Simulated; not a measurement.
# SSi2, r2SCAN: a self-consistent calculation at fixed positions

Program: an electronic-structure code (development build), plane waves with its own PAW datasets. The cell is a known structure type with other elements put in, at an estimated volume. It was generated, and needn't be a real material.

## Input

Lengths are in Å, energies in eV and positions fractional. Keys for the starting density, mixing and convergence are left out.

```yaml
crystal:
  lattice:
    - [1.743339, 3.019551, 0.0]
    - [-1.743339, 3.019551, 0.0]
    - [0.0, 0.0, 4.430192]
  atoms:
    - { symbol: S, position: [0.0, 0.0, 0.0] }
    - { symbol: Si, position: [0.3333, 0.3334, 0.25] }
    - { symbol: Si, position: [0.6667, 0.6666, 0.75] }
kpoints:
  mp_grid: { grid: [6, 6, 4], shift: [0.0, 0.0, 0.5] }
magnetization:
  spin_polarized: false
scf:
  occupations: { method: fermi_dirac }
  lower_state_search: "off"
hamiltonian:
  pseudopotentials: { kind: paw }
  xc: r2scan
basis:
  ecutwfc: 500
```

## Result

- Free energy: -2180.9165 eV per cell, -726.9722 eV per atom (its zero depends on the PAW datasets)
- Energy extrapolated to zero smearing: -2180.8926 eV per cell
- Valence electrons: 14
- k-points at the start of the run: 42
- Spin: not polarised

Electrons near each atom are the smooth valence density's integral over a sphere (radii in Å: S 1.32, Si 1.40). The spheres may overlap, only waves up to 11 Å⁻¹ are summed, and the values aren't ionic charges.

| Atom | Electrons |
|---|---|
| S 1 | 5.91 |
| Si 2 | 3.49 |
| Si 3 | 3.49 |

Long-wave Fourier components of the smooth valence density, as its integral over the cell times exp(-iG·r), in electrons:

| h k l | d, Å | Re | Im |
|---|---|---|---|
| 0 0 1 | 4.430 | 3.99 | 0.00 |
| 0 1 0 | 3.020 | 1.52 | 0.00 |
| 1 0 0 | 3.020 | 1.52 | 0.00 |
| 1 1 0 | 3.020 | 1.52 | 0.00 |
| 0 1 1 | 2.495 | 0.90 | 0.00 |
| 0 1 -1 | 2.495 | 2.65 | 0.00 |
| 1 0 1 | 2.495 | 0.90 | 0.00 |
| 1 0 -1 | 2.495 | 2.65 | 0.00 |
| 1 1 1 | 2.495 | 2.65 | 0.00 |
| 1 1 -1 | 2.495 | 0.90 | 0.00 |
| 0 0 2 | 2.215 | 0.93 | 0.00 |
| 0 1 2 | 1.786 | 0.14 | 0.00 |
| 0 1 -2 | 1.786 | 0.38 | 0.00 |
| 1 0 2 | 1.786 | 0.14 | 0.00 |

This state isn't known to be the ground state.
